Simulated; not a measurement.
# Hg6Th2, a composed functional: a self-consistent calculation at fixed positions

Program: an electronic-structure code (development build), plane waves with its own PAW datasets. The cell matches entry 1522657 of the Crystallography Open Database, at 0.995 times its volume per atom.

## Input

Lengths are in Å, energies in eV and positions fractional. Keys for the starting density, mixing and convergence are left out.

```yaml
crystal:
  lattice:
    - [6.70435342, 0.0, 0.0]
    - [-3.35217671, 5.80614376, 0.0]
    - [0.0, 0.0, 4.89349918]
  atoms:
    - { symbol: Hg, position: [0.833, 0.666, 0.25] }
    - { symbol: Hg, position: [0.167, 0.833, 0.75] }
    - { symbol: Hg, position: [0.334, 0.167, 0.25] }
    - { symbol: Hg, position: [0.167, 0.334, 0.75] }
    - { symbol: Hg, position: [0.833, 0.167, 0.25] }
    - { symbol: Hg, position: [0.666, 0.833, 0.75] }
    - { symbol: Th, position: [0.3333, 0.6667, 0.25] }
    - { symbol: Th, position: [0.6666, 0.3333, 0.75] }
kpoints:
  mp_grid: { grid: [3, 3, 4], shift: [0.0, 0.0, 0.0] }
magnetization:
  spin_polarized: false
scf:
  occupations: { method: fermi_dirac }
  lower_state_search: "off"
hamiltonian:
  pseudopotentials: { kind: paw }
  xc: { exchange: { slater: 0.11, pbe: 0.89 }, correlation: pbe }
basis:
  ecutwfc: 420
```

## Result

- Free energy: -108992.7734 eV per cell, -13624.0967 eV per atom (its zero depends on the PAW datasets)
- Energy extrapolated to zero smearing: -108992.6928 eV per cell
- Valence electrons: 144
- k-points at the start of the run: 12
- Spin: not polarised

Electrons near each atom are the smooth valence density's integral over a sphere (radii in Å: Hg 1.40, Th 1.40). The spheres may overlap, only waves up to 11 Å⁻¹ are summed, and the values aren't ionic charges.

| Atom | Electrons |
|---|---|
| Hg 1 | 18.69 |
| Hg 2 | 18.69 |
| Hg 3 | 18.69 |
| Hg 4 | 18.69 |
| Hg 5 | 18.69 |
| Hg 6 | 18.69 |
| Th 7 | 8.53 |
| Th 8 | 8.53 |

Long-wave Fourier components of the smooth valence density, as its integral over the cell times exp(-iG·r), in electrons:

| h k l | d, Å | Re | Im |
|---|---|---|---|
| 0 1 0 | 5.806 | 8.59 | 0.00 |
| 1 0 0 | 5.806 | 8.59 | 0.00 |
| 1 -1 0 | 5.806 | 8.59 | 0.00 |
| 0 1 1 | 3.742 | -15.9 | 0.00 |
| 0 1 -1 | 3.742 | 15.9 | 0.00 |
| 1 0 1 | 3.742 | 15.9 | 0.00 |
| 1 0 -1 | 3.742 | -15.9 | 0.00 |
| 1 -1 1 | 3.742 | -15.9 | 0.00 |
| 1 -1 -1 | 3.742 | 15.9 | 0.00 |
| 1 1 0 | 3.352 | -18.1 | 0.00 |
| 1 -2 0 | 3.352 | -18.1 | 0.00 |
| 2 -1 0 | 3.352 | -18.1 | 0.01 |
| 0 2 0 | 2.903 | -39.8 | 0.00 |
| 2 0 0 | 2.903 | -39.8 | 0.00 |

This state isn't known to be the ground state.
